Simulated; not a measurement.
# In12Co4, PBE: a self-consistent calculation at fixed positions

Program: an electronic-structure code (development build), plane waves with its own PAW datasets. The cell is strained, with displaced atoms. It was generated, and needn't be a real material.

## Input

Lengths are in Å, energies in eV and positions fractional. Keys for the starting density, mixing and convergence are left out.

```yaml
crystal:
  lattice:
    - [6.911375, -0.011189, 0.057838]
    - [-0.011189, 6.859672, 0.010185]
    - [0.060021, 0.010569, 7.175298]
  atoms:
    - { symbol: In, position: [0.070995, 0.527513, 0.043224] }
    - { symbol: In, position: [0.987038, 0.511292, 0.507581] }
    - { symbol: In, position: [0.497703, 0.012657, 0.504551] }
    - { symbol: In, position: [0.491284, 0.99114, 0.97073] }
    - { symbol: Co, position: [0.385247, 0.375851, 0.03435] }
    - { symbol: Co, position: [0.144875, 0.815771, 0.518508] }
    - { symbol: Co, position: [0.63825, 0.637988, 0.966875] }
    - { symbol: Co, position: [0.888721, 0.216091, 0.507435] }
    - { symbol: In, position: [0.206627, 0.188242, 0.272003] }
    - { symbol: In, position: [0.379792, 0.669996, 0.773789] }
    - { symbol: In, position: [0.842647, 0.816415, 0.250783] }
    - { symbol: In, position: [0.638677, 0.340276, 0.743379] }
    - { symbol: In, position: [0.672471, 0.298782, 0.227573] }
    - { symbol: In, position: [0.828252, 0.854086, 0.725118] }
    - { symbol: In, position: [0.363978, 0.667408, 0.248207] }
    - { symbol: In, position: [0.128307, 0.193786, 0.745396] }
kpoints:
  mp_grid: { grid: [3, 3, 3], shift: [0.5, 0.0, 0.5] }
magnetization:
  spin_polarized: false
scf:
  occupations: { method: fermi_dirac }
  lower_state_search: "off"
hamiltonian:
  pseudopotentials: { kind: paw }
  xc: pbe
basis:
  ecutwfc: 420
```

## Result

- Free energy: -87674.6699 eV per cell, -5479.6669 eV per atom (its zero depends on the PAW datasets)
- Energy extrapolated to zero smearing: -87674.5136 eV per cell
- Valence electrons: 224
- k-points at the start of the run: 14
- Spin: not polarised

Electrons near each atom are the smooth valence density's integral over a sphere (radii in Å: In 1.40, Co 1.39). The spheres may overlap, only waves up to 11 Å⁻¹ are summed, and the values aren't ionic charges.

| Atom | Electrons |
|---|---|
| In 1 | 11.60 |
| In 2 | 11.93 |
| In 3 | 11.53 |
| In 4 | 11.57 |
| Co 5 | 17.00 |
| Co 6 | 16.66 |
| Co 7 | 16.86 |
| Co 8 | 17.06 |
| In 9 | 11.54 |
| In 10 | 11.72 |
| In 11 | 11.40 |
| In 12 | 11.58 |
| In 13 | 11.54 |
| In 14 | 11.52 |
| In 15 | 11.60 |
| In 16 | 11.49 |

Long-wave Fourier components of the smooth valence density, as its integral over the cell times exp(-iG·r), in electrons:

| h k l | d, Å | Re | Im |
|---|---|---|---|
| 0 0 1 | 7.175 | -2.02 | 2.35 |
| 1 0 0 | 6.911 | -7.31 | -2.73 |
| 0 1 0 | 6.860 | -12.7 | 0.10 |
| 1 0 1 | 5.019 | -53.0 | -3.07 |
| 0 1 1 | 4.965 | -36.4 | 10.0 |
| 0 1 -1 | 4.951 | -26.9 | -0.02 |
| 1 0 -1 | 4.936 | -38.5 | -0.79 |
| 1 -1 0 | 4.876 | -1.03 | 4.84 |
| 1 1 0 | 4.860 | 3.80 | 0.47 |
| 1 -1 1 | 4.051 | 34.0 | 6.91 |
| 1 1 1 | 4.050 | -8.90 | 13.9 |
| 1 -1 -1 | 4.015 | 42.2 | 1.93 |
| 1 1 -1 | 3.998 | -31.4 | 3.21 |
| 0 0 2 | 3.587 | 17.0 | -8.84 |

This state isn't known to be the ground state.
